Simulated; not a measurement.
# ClBi4O8TmBrSm, r2SCAN: a self-consistent calculation at fixed positions

Program: an electronic-structure code (development build), plane waves with its own PAW datasets. The cell is a stack of two films. It was generated, and needn't be a real material.

## Input

Lengths are in Å, energies in eV and positions fractional. Keys for the starting density, mixing and convergence are left out.

```yaml
crystal:
  lattice:
    - [9.175426, 0.060502, 0.000983]
    - [-0.025932, -3.941067, -0.027587]
    - [0.000868, 0.056827, 8.151758]
  atoms:
    - { symbol: Cl, position: [0.092224, 0.032703, 0.362476] }
    - { symbol: Bi, position: [0.304215, 0.442501, 0.136386] }
    - { symbol: Bi, position: [0.855679, 0.496976, 0.137467] }
    - { symbol: O, position: [0.446755, 0.981013, 0.136684] }
    - { symbol: O, position: [0.419425, 0.480234, 0.344099] }
    - { symbol: O, position: [0.751123, 0.005099, 0.129206] }
    - { symbol: O, position: [0.728163, 0.521131, 0.353299] }
    - { symbol: Tm, position: [0.598761, 0.974969, 0.36145] }
    - { symbol: Br, position: [0.559219, 0.912213, 0.856906] }
    - { symbol: Sm, position: [0.044405, 0.975578, 0.874203] }
    - { symbol: Bi, position: [0.797351, 0.463169, 0.608877] }
    - { symbol: Bi, position: [0.318131, 0.410535, 0.631915] }
    - { symbol: O, position: [0.894612, 0.969617, 0.595592] }
    - { symbol: O, position: [0.901437, 0.459239, 0.853884] }
    - { symbol: O, position: [0.215954, 0.904326, 0.63701] }
    - { symbol: O, position: [0.210343, 0.466603, 0.85038] }
kpoints:
  mp_grid: { grid: [2, 5, 3], shift: [0.0, 0.0, 0.0] }
magnetization:
  spin_polarized: false
scf:
  occupations: { method: fermi_dirac }
  lower_state_search: standard
hamiltonian:
  pseudopotentials: { kind: paw }
  xc: r2scan
basis:
  ecutwfc: 500
```

## Result

- Free energy: -79246.4101 eV per cell, -4952.9006 eV per atom (its zero depends on the PAW datasets)
- Energy extrapolated to zero smearing: -79246.0895 eV per cell
- Valence electrons: 161
- k-points at the start of the run: 16
- Spin: not polarised

Electrons near each atom are the smooth valence density's integral over a sphere (radii in Å: Cl 1.28, Bi 1.40, O 0.95, Tm 1.40, Br 1.40, Sm 1.40). The spheres may overlap, only waves up to 11 Å⁻¹ are summed, and the values aren't ionic charges.

| Atom | Electrons |
|---|---|
| Cl 1 | 6.15 |
| Bi 2 | 12.76 |
| Bi 3 | 12.80 |
| O 4 | 5.58 |
| O 5 | 5.71 |
| O 6 | 5.67 |
| O 7 | 5.81 |
| Tm 8 | 20.85 |
| Br 9 | 6.00 |
| Sm 10 | 13.60 |
| Bi 11 | 12.82 |
| Bi 12 | 12.80 |
| O 13 | 5.66 |
| O 14 | 5.72 |
| O 15 | 5.67 |
| O 16 | 5.72 |

Long-wave Fourier components of the smooth valence density, as its integral over the cell times exp(-iG·r), in electrons:

| h k l | d, Å | Re | Im |
|---|---|---|---|
| 1 0 0 | 9.175 | -1.29 | 8.30 |
| 0 0 1 | 8.151 | -6.57 | -9.18 |
| 1 0 1 | 6.094 | 30.7 | 17.3 |
| 1 0 -1 | 6.093 | -1.05 | -35.8 |
| 2 0 0 | 4.587 | -15.5 | 11.5 |
| 0 0 2 | 4.076 | -13.5 | -2.20 |
| 2 0 1 | 3.998 | 3.49 | 6.03 |
| 2 0 -1 | 3.998 | 13.6 | 10.4 |
| 0 1 0 | 3.941 | -1.17 | -3.47 |
| 1 0 2 | 3.725 | -1.22 | -1.92 |
| 1 0 -2 | 3.724 | 12.0 | 8.27 |
| 1 -1 0 | 3.638 | 0.58 | 8.20 |
| 1 1 0 | 3.603 | -12.3 | 6.32 |
| 0 1 -1 | 3.567 | -4.94 | 5.80 |

This state isn't known to be the ground state.
